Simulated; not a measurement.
# S4K2N3, r2SCAN: a self-consistent calculation at fixed positions

Program: an electronic-structure code (development build), plane waves with its own PAW datasets. The cell is a known structure type with other elements put in, at an estimated volume. It was generated, and needn't be a real material.

## Input

Lengths are in Å, energies in eV and positions fractional. Keys for the starting density, mixing and convergence are left out.

```yaml
crystal:
  lattice:
    - [2.99069, 0.0, 5.061015]
    - [2.991882, -6.684651, 0.0]
    - [2.993074, 0.0, -5.061015]
  atoms:
    - { symbol: S, position: [0.557, 0.214, 0.22] }
    - { symbol: S, position: [0.229, 0.214, 0.566] }
    - { symbol: S, position: [0.443, 0.786, 0.78] }
    - { symbol: S, position: [0.771, 0.786, 0.434] }
    - { symbol: K, position: [0.163, 0.674, 0.163] }
    - { symbol: K, position: [0.837, 0.326, 0.837] }
    - { symbol: "N", position: [0.5, 0.0, 0.5] }
    - { symbol: "N", position: [0.0, 0.0, 0.5] }
    - { symbol: "N", position: [0.5, 0.0, 0.0] }
kpoints:
  mp_grid: { grid: [4, 3, 4], shift: [0.5, 0.0, 0.5] }
magnetization:
  spin_polarized: false
scf:
  occupations: { method: methfessel_paxton, width: 0.164 }
  lower_state_search: "off"
hamiltonian:
  pseudopotentials: { kind: paw }
  xc: r2scan
basis:
  ecutwfc: 500
```

## Result

- Free energy: -7852.3229 eV per cell, -872.4803 eV per atom (its zero depends on the PAW datasets)
- Energy extrapolated to zero smearing: -7852.3180 eV per cell
- Valence electrons: 57
- k-points at the start of the run: 24
- Spin: not polarised

Electrons near each atom are the smooth valence density's integral over a sphere (radii in Å: S 1.32, K 1.40, N 1.02). The spheres may overlap, only waves up to 11 Å⁻¹ are summed, and the values aren't ionic charges.

| Atom | Electrons |
|---|---|
| S 1 | 5.06 |
| S 2 | 5.06 |
| S 3 | 5.06 |
| S 4 | 5.06 |
| K 5 | 7.79 |
| K 6 | 7.79 |
| N 7 | 4.34 |
| N 8 | 4.33 |
| N 9 | 4.36 |

Long-wave Fourier components of the smooth valence density, as its integral over the cell times exp(-iG·r), in electrons:

| h k l | d, Å | Re | Im |
|---|---|---|---|
| 0 1 0 | 6.685 | 11.3 | 0.00 |
| 1 0 -1 | 5.061 | 0.26 | 0.00 |
| 0 0 1 | 4.807 | -3.43 | 0.00 |
| 0 1 1 | 4.807 | -3.43 | 0.00 |
| 1 0 0 | 4.806 | -4.08 | 0.00 |
| 1 1 0 | 4.806 | -4.08 | 0.00 |
| 1 1 -1 | 4.035 | -11.2 | 0.00 |
| 1 -1 -1 | 4.035 | -11.2 | 0.00 |
| 0 1 -1 | 3.370 | -12.0 | 0.00 |
| 0 2 1 | 3.370 | -12.0 | 0.00 |
| 1 2 0 | 3.370 | -11.7 | 0.00 |
| 1 -1 0 | 3.370 | -11.7 | 0.00 |
| 0 2 0 | 3.342 | -6.65 | 0.00 |
| 1 1 1 | 2.992 | 16.7 | 0.00 |

This state isn't known to be the ground state.
